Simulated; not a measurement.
# Sr4Ga15Sn, PBE: a self-consistent calculation at fixed positions

Program: an electronic-structure code (development build), plane waves with its own PAW datasets. The cell is a crystal's, with a point defect. It was generated, and needn't be a real material.

## Input

Lengths are in Å, energies in eV and positions fractional. Keys for the starting density, mixing and convergence are left out.

```yaml
crystal:
  lattice:
    - [-2.26642, 2.189155, 5.598145]
    - [6.648859, 2.34781, 5.470046]
    - [2.425075, 7.042872, -5.729433]
  atoms:
    - { symbol: Sr, position: [0.006847, 0.969942, 0.004665] }
    - { symbol: Sr, position: [0.523619, 0.507421, 0.004598] }
    - { symbol: Sr, position: [0.485609, 0.033768, 0.47392] }
    - { symbol: Sr, position: [0.999529, 0.478037, 0.472828] }
    - { symbol: Ga, position: [0.993068, 0.13518, 0.637742] }
    - { symbol: Ga, position: [0.522642, 0.621855, 0.620891] }
    - { symbol: Sn, position: [0.470087, 0.10464, 0.116208] }
    - { symbol: Ga, position: [0.032374, 0.620544, 0.120217] }
    - { symbol: Ga, position: [0.963535, 0.396342, 0.873212] }
    - { symbol: Ga, position: [0.48468, 0.86993, 0.891225] }
    - { symbol: Ga, position: [0.527593, 0.380482, 0.363918] }
    - { symbol: Ga, position: [0.993258, 0.875217, 0.359268] }
    - { symbol: Ga, position: [0.898949, 0.184275, 0.28798] }
    - { symbol: Ga, position: [0.342695, 0.699241, 0.287629] }
    - { symbol: Ga, position: [0.393121, 0.202875, 0.800134] }
    - { symbol: Ga, position: [0.864278, 0.72133, 0.79485] }
    - { symbol: Ga, position: [0.123203, 0.297787, 0.188619] }
    - { symbol: Ga, position: [0.60247, 0.807506, 0.183216] }
    - { symbol: Ga, position: [0.654394, 0.280112, 0.693962] }
    - { symbol: Ga, position: [0.092472, 0.771513, 0.678055] }
kpoints:
  mp_grid: { grid: [4, 3, 2], shift: [0.0, 0.0, 0.0] }
magnetization:
  spin_polarized: false
scf:
  occupations: { method: methfessel_paxton, width: 0.059 }
  lower_state_search: "off"
hamiltonian:
  pseudopotentials: { kind: paw }
  xc: pbe
basis:
  ecutwfc: 420
```

## Result

- Free energy: -76951.3906 eV per cell, -3847.5695 eV per atom (its zero depends on the PAW datasets)
- Energy extrapolated to zero smearing: -76951.3905 eV per cell
- Valence electrons: 249
- k-points at the start of the run: 14
- Spin: not polarised

Electrons near each atom are the smooth valence density's integral over a sphere (radii in Å: Sr 1.40, Ga 1.40, Sn 1.40). The spheres may overlap, only waves up to 11 Å⁻¹ are summed, and the values aren't ionic charges.

| Atom | Electrons |
|---|---|
| Sr 1 | 8.06 |
| Sr 2 | 8.02 |
| Sr 3 | 8.04 |
| Sr 4 | 8.02 |
| Ga 5 | 11.94 |
| Ga 6 | 11.82 |
| Sn 7 | 12.43 |
| Ga 8 | 11.98 |
| Ga 9 | 11.88 |
| Ga 10 | 11.91 |
| Ga 11 | 11.93 |
| Ga 12 | 11.94 |
| Ga 13 | 12.06 |
| Ga 14 | 12.18 |
| Ga 15 | 11.94 |
| Ga 16 | 12.09 |
| Ga 17 | 12.14 |
| Ga 18 | 12.19 |
| Ga 19 | 12.13 |
| Ga 20 | 12.00 |

Long-wave Fourier components of the smooth valence density, as its integral over the cell times exp(-iG·r), in electrons:

| h k l | d, Å | Re | Im |
|---|---|---|---|
| 0 0 1 | 8.613 | 5.67 | -5.30 |
| 0 1 0 | 8.200 | 1.13 | 1.30 |
| 0 1 1 | 6.521 | 4.08 | 2.44 |
| 1 0 -1 | 5.799 | 8.18 | -4.37 |
| 1 1 0 | 5.724 | 1.03 | -1.08 |
| 1 1 -1 | 5.596 | -42.8 | -1.93 |
| 1 0 0 | 5.492 | 3.61 | 2.48 |
| 0 1 -1 | 5.489 | 1.17 | 7.87 |
| 1 0 -2 | 4.332 | -3.83 | 0.13 |
| 0 0 2 | 4.307 | -42.2 | -5.51 |
| 1 1 1 | 4.224 | -37.1 | -7.01 |
| 1 -1 -1 | 4.178 | -36.9 | 1.50 |
| 1 2 0 | 4.166 | -13.5 | 4.56 |
| 0 1 2 | 4.113 | 0.82 | 2.51 |

This state isn't known to be the ground state.
